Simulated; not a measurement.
# Ti2C2O6, r2SCAN +U: a self-consistent calculation at fixed positions

Program: an electronic-structure code (development build), plane waves with its own PAW datasets. The cell is a known structure type with other elements put in, at an estimated volume. It was generated, and needn't be a real material.

## Input

Lengths are in Å, energies in eV and positions fractional. Keys for the starting density, mixing and convergence are left out.

```yaml
crystal:
  lattice:
    - [2.398559, 4.154423, 0.0]
    - [-2.398559, 4.154423, 0.0]
    - [0.0, -2.769615, 5.200306]
  atoms:
    - { symbol: Ti, position: [0.0, 0.0, 0.0], spin: 1.0 }
    - { symbol: Ti, position: [0.5, 0.5, 0.5], spin: 1.0 }
    - { symbol: C, position: [0.25, 0.25, 0.75] }
    - { symbol: C, position: [0.75, 0.75, 0.25] }
    - { symbol: O, position: [0.523, 0.977, 0.75] }
    - { symbol: O, position: [0.25, 0.523, 0.75] }
    - { symbol: O, position: [0.977, 0.25, 0.75] }
    - { symbol: O, position: [0.477, 0.023, 0.25] }
    - { symbol: O, position: [0.75, 0.477, 0.25] }
    - { symbol: O, position: [0.023, 0.75, 0.25] }
kpoints:
  mp_grid: { grid: [5, 5, 4], shift: [0.0, 0.0, 0.0] }
magnetization:
  spin_polarized: true
  magnetic_field: -25.12
scf:
  occupations: { method: methfessel_paxton, width: 0.2618 }
hamiltonian:
  pseudopotentials: { kind: paw }
  xc: r2scan
  hubbard:
    projectors: all-electron-ortho-atomic
    sites: [{ species: Ti, l: d, u_eff: 2.65 }]
basis:
  ecutwfc: 500
```

## Result

- Free energy: -8925.1247 eV per cell, -892.5125 eV per atom (its zero depends on the PAW datasets)
- Energy extrapolated to zero smearing: -8925.1247 eV per cell
- Valence electrons: 68
- k-points at the start of the run: 33
- Spin: collinear
- Total spin moment of the cell: about -4.0 μB

Electrons near each atom are the smooth valence density's integral over a sphere (radii in Å: Ti 1.40, C 1.06, O 0.95). The spheres may overlap, only waves up to 11 Å⁻¹ are summed, and the values aren't ionic charges. The spin moments are the program's own, from other spheres that don't overlap.

| Atom | Electrons | Spin moment, μB |
|---|---|---|
| Ti 1 | 10.94 | -1.43 |
| Ti 2 | 10.94 | -1.43 |
| C 3 | 5.67 | -0.02 |
| C 4 | 5.67 | -0.02 |
| O 5 | 5.99 | 0.00 |
| O 6 | 5.99 | 0.00 |
| O 7 | 5.99 | 0.00 |
| O 8 | 5.99 | 0.00 |
| O 9 | 5.99 | 0.00 |
| O 10 | 5.99 | 0.00 |

Long-wave Fourier components of the smooth valence density, as its integral over the cell times exp(-iG·r), in electrons:

| h k l | d, Å | Re | Im |
|---|---|---|---|
| 0 1 -1 | 3.667 | 4.91 | 0.00 |
| 1 0 -1 | 3.667 | 4.91 | 0.00 |
| 1 1 0 | 3.667 | 4.90 | 0.00 |
| 1 1 -2 | 2.844 | 24.0 | 0.00 |
| 0 1 1 | 2.844 | 24.0 | 0.00 |
| 1 0 1 | 2.844 | 24.0 | 0.00 |
| 0 0 2 | 2.600 | -14.4 | 0.00 |
| 1 2 -1 | 2.399 | 5.47 | 0.00 |
| 1 -1 0 | 2.399 | 5.47 | 0.00 |
| 2 1 -1 | 2.399 | 5.47 | 0.00 |
| 1 2 -2 | 2.178 | 15.3 | 0.00 |
| 2 1 -2 | 2.178 | -15.3 | 0.00 |
| 1 2 0 | 2.178 | -15.3 | 0.00 |
| 1 -1 1 | 2.178 | -15.3 | 0.00 |

This state isn't known to be the ground state.
